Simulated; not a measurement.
# Ga3LaPd2, LDA: a self-consistent calculation at fixed positions

Program: an electronic-structure code (development build), plane waves with its own PAW datasets. The cell matches entry 1527127 of the Crystallography Open Database, at 1.000 times its volume per atom.

## Input

Lengths are in Å, energies in eV and positions fractional. Keys for the starting density, mixing and convergence are left out.

```yaml
crystal:
  lattice:
    - [5.44418283, 0.0, 0.0]
    - [-2.72209142, 4.71480173, 0.0]
    - [0.0, 0.0, 4.27606506]
  atoms:
    - { symbol: Ga, position: [0.5, 0.0, 0.5] }
    - { symbol: Ga, position: [0.5, 0.5, 0.5] }
    - { symbol: Ga, position: [0.0, 0.5, 0.5] }
    - { symbol: La, position: [0.0, 0.0, 0.0] }
    - { symbol: Pd, position: [0.3333, 0.6667, 0.0] }
    - { symbol: Pd, position: [0.6666, 0.3333, 0.0] }
kpoints:
  mp_grid: { grid: [4, 4, 4], shift: [0.0, 0.0, 0.0] }
magnetization:
  spin_polarized: false
scf:
  occupations: { method: fermi_dirac, width: 0.0178 }
  lower_state_search: "off"
hamiltonian:
  pseudopotentials: { kind: paw }
  xc: lda
basis:
  ecutwfc: 420
```

## Result

- Free energy: -30890.6780 eV per cell, -5148.4463 eV per atom (its zero depends on the PAW datasets)
- Energy extrapolated to zero smearing: -30890.6709 eV per cell
- Valence electrons: 86
- k-points at the start of the run: 21
- Spin: not polarised

Electrons near each atom are the smooth valence density's integral over a sphere (radii in Å: Ga 1.40, La 1.40, Pd 1.40). The spheres may overlap, only waves up to 11 Å⁻¹ are summed, and the values aren't ionic charges.

| Atom | Electrons |
|---|---|
| Ga 1 | 12.19 |
| Ga 2 | 12.19 |
| Ga 3 | 12.19 |
| La 4 | 8.14 |
| Pd 5 | 17.46 |
| Pd 6 | 17.46 |

Long-wave Fourier components of the smooth valence density, as its integral over the cell times exp(-iG·r), in electrons:

| h k l | d, Å | Re | Im |
|---|---|---|---|
| 0 1 0 | 4.715 | -19.0 | 0.00 |
| 1 0 0 | 4.715 | -19.0 | 0.00 |
| 1 -1 0 | 4.715 | -19.0 | 0.00 |
| 0 0 1 | 4.276 | 3.33 | 0.00 |
| 0 1 1 | 3.167 | 1.57 | 0.00 |
| 0 1 -1 | 3.167 | 1.57 | 0.00 |
| 1 0 1 | 3.167 | 1.56 | 0.00 |
| 1 0 -1 | 3.167 | 1.56 | 0.00 |
| 1 -1 1 | 3.167 | 1.56 | 0.00 |
| 1 -1 -1 | 3.167 | 1.56 | 0.00 |
| 1 -2 0 | 2.722 | 16.0 | 0.01 |
| 1 1 0 | 2.722 | 16.0 | 0.01 |
| 2 -1 0 | 2.722 | 16.0 | 0.01 |
| 0 2 0 | 2.357 | 16.6 | 0.00 |

This state isn't known to be the ground state.
